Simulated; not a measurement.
# Sn4Ni2, PBEsol: a self-consistent calculation at fixed positions

Program: an electronic-structure code (development build), plane waves with its own PAW datasets. The cell is a known structure type with other elements put in, then strained and with its atoms displaced. It was generated, and needn't be a real material.

## Input

Lengths are in Å, energies in eV and positions fractional. Keys for the starting density, mixing and convergence are left out.

```yaml
crystal:
  lattice:
    - [-0.010982, -0.004199, 5.217762]
    - [3.221694, -3.213293, 2.604719]
    - [3.236459, 3.217077, -2.618198]
  atoms:
    - { symbol: Sn, position: [0.665317, 0.503175, 0.839494] }
    - { symbol: Sn, position: [0.168398, 0.176379, 0.505641] }
    - { symbol: Sn, position: [0.30396, 0.534852, 0.253128] }
    - { symbol: Sn, position: [0.839276, 0.865228, 0.556245] }
    - { symbol: Ni, position: [0.264937, 0.020811, 0.971739], spin: 2, spin_axis: [0.88214, 0.00163, -0.47099] }
    - { symbol: Ni, position: [0.714249, 0.064979, 0.935637], spin: 2, spin_axis: [-0.88899, 0.43316, 0.14856] }
kpoints:
  mp_grid: { grid: [5, 4, 4], shift: [0.0, 0.0, 0.5] }
magnetization:
  noncollinear: true
  spin_orbit: false
scf:
  occupations: { method: fermi_dirac }
hamiltonian:
  pseudopotentials: { kind: paw }
  xc: pbesol
basis:
  ecutwfc: 420
```

## Result

- Free energy: -35408.3679 eV per cell, -5901.3946 eV per atom (its zero depends on the PAW datasets)
- Energy extrapolated to zero smearing: -35408.3202 eV per cell
- Valence electrons: 92
- k-points at the start of the run: 40
- Spin: spinor wavefunctions, with every site's spin moment under 0.01 μB

Electrons near each atom are the smooth valence density's integral over a sphere (radii in Å: Sn 1.40, Ni 1.38). The spheres may overlap, only waves up to 11 Å⁻¹ are summed, and the values aren't ionic charges.

| Atom | Electrons |
|---|---|
| Sn 1 | 12.49 |
| Sn 2 | 12.44 |
| Sn 3 | 12.34 |
| Sn 4 | 12.51 |
| Ni 5 | 17.79 |
| Ni 6 | 18.08 |

Long-wave Fourier components of the smooth valence density, as its integral over the cell times exp(-iG·r), in electrons:

| h k l | d, Å | Re | Im |
|---|---|---|---|
| 0 0 1 | 4.558 | 14.8 | 11.5 |
| 0 1 0 | 4.553 | 20.9 | -7.37 |
| 1 0 -1 | 4.067 | 5.49 | 4.88 |
| 1 1 -1 | 4.054 | 0.45 | -4.61 |
| 1 1 0 | 4.050 | 1.16 | 1.22 |
| 1 0 0 | 4.048 | -3.02 | -1.37 |
| 0 1 1 | 3.229 | 14.3 | 5.60 |
| 0 1 -1 | 3.213 | 9.70 | -16.1 |
| 2 1 -1 | 2.609 | 3.92 | 15.6 |
| 1 0 -2 | 2.531 | 13.2 | 7.38 |
| 1 -1 -1 | 2.527 | -27.3 | -9.69 |
| 1 1 -2 | 2.524 | -15.9 | -12.3 |
| 1 1 1 | 2.521 | 12.9 | -5.67 |
| 1 2 0 | 2.521 | -18.5 | 3.66 |

This state isn't known to be the ground state.
